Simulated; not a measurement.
# Cu2Cl4Ca4O4, PBE +U: a self-consistent calculation at fixed positions

Program: an electronic-structure code (development build), plane waves with its own PAW datasets. The cell matches entry 1550295 of the Crystallography Open Database, at 1.018 times its volume per atom.

## Input

Lengths are in Å, energies in eV and positions fractional. Keys for the starting density, mixing and convergence are left out.

```yaml
crystal:
  lattice:
    - [-1.94544132, 1.94544132, 7.56051409]
    - [1.94544132, -1.94544132, 7.56051409]
    - [3.89088264, 3.89088264, -15.12102818]
  atoms:
    - { symbol: Cu, position: [0.5, 0.5, 0.0], spin: 1.0 }
    - { symbol: Cu, position: [0.5, 0.5, 0.5], spin: -1.0 }
    - { symbol: Cl, position: [0.31738, 0.31738, 0.0] }
    - { symbol: Cl, position: [0.31738, 0.31738, 0.5] }
    - { symbol: Cl, position: [0.68262, 0.68262, 0.0] }
    - { symbol: Cl, position: [0.68262, 0.68262, 0.5] }
    - { symbol: Ca, position: [0.10434, 0.10434, 0.0] }
    - { symbol: Ca, position: [0.10434, 0.10434, 0.5] }
    - { symbol: Ca, position: [0.89566, 0.89566, 0.0] }
    - { symbol: Ca, position: [0.89566, 0.89566, 0.5] }
    - { symbol: O, position: [0.5, 0.0, 0.25] }
    - { symbol: O, position: [0.5, 0.0, 0.75] }
    - { symbol: O, position: [0.0, 0.5, 0.25] }
    - { symbol: O, position: [0.0, 0.5, 0.75] }
kpoints:
  mp_grid: { grid: [5, 5, 3], shift: [0.0, 0.0, 0.5] }
magnetization:
  spin_polarized: true
scf:
  occupations: { method: fermi_dirac, width: 0.1424 }
hamiltonian:
  pseudopotentials: { kind: paw }
  xc: pbe
  hubbard:
    projectors: all-electron-ortho-atomic
    sites: [{ species: Cu, l: d, u_eff: 3.31 }]
basis:
  ecutwfc: 420
```

## Result

- Free energy: -27122.8072 eV per cell, -1937.3434 eV per atom (its zero depends on the PAW datasets)
- Energy extrapolated to zero smearing: -27122.7940 eV per cell
- Valence electrons: 130
- k-points at the start of the run: 24
- Spin: collinear
- Total spin moment of the cell: about 0.0 μB

Electrons near each atom are the smooth valence density's integral over a sphere (radii in Å: Cu 1.40, Cl 1.28, Ca 1.40, O 0.95). The spheres may overlap, only waves up to 11 Å⁻¹ are summed, and the values aren't ionic charges. The spin moments are the program's own, from other spheres that don't overlap.

| Atom | Electrons | Spin moment, μB |
|---|---|---|
| Cu 1 | 19.19 | 0.45 |
| Cu 2 | 19.19 | -0.45 |
| Cl 3 | 6.25 | -0.01 |
| Cl 4 | 6.25 | 0.01 |
| Cl 5 | 6.25 | -0.01 |
| Cl 6 | 6.25 | 0.01 |
| Ca 7 | 8.43 | 0.00 |
| Ca 8 | 8.43 | 0.00 |
| Ca 9 | 8.43 | 0.00 |
| Ca 10 | 8.43 | 0.00 |
| O 11 | 5.68 | 0.00 |
| O 12 | 5.68 | 0.00 |
| O 13 | 5.68 | 0.00 |
| O 14 | 5.68 | 0.00 |

Long-wave Fourier components of the smooth valence density, as its integral over the cell times exp(-iG·r), in electrons:

| h k l | d, Å | Re | Im |
|---|---|---|---|
| 1 1 -2 | 7.561 | 51.6 | 0.00 |
| 2 2 -4 | 3.780 | 26.8 | 0.00 |
| 1 0 -2 | 3.768 | -18.1 | 0.00 |
| 0 1 0 | 3.768 | -18.1 | 0.00 |
| 1 0 0 | 3.768 | -18.1 | 0.00 |
| 0 1 -2 | 3.768 | -18.1 | 0.00 |
| 2 1 -2 | 3.080 | -23.9 | 0.00 |
| 1 2 -2 | 3.080 | -23.9 | 0.00 |
| 2 1 -4 | 3.080 | -23.9 | 0.00 |
| 1 2 -4 | 3.080 | -23.9 | 0.00 |
| 0 0 2 | 2.751 | 44.0 | 0.00 |
| 1 -1 0 | 2.751 | 44.0 | 0.00 |
| 1 1 0 | 2.585 | 8.56 | 0.00 |
| 1 1 -4 | 2.585 | 8.56 | 0.00 |

This state isn't known to be the ground state.
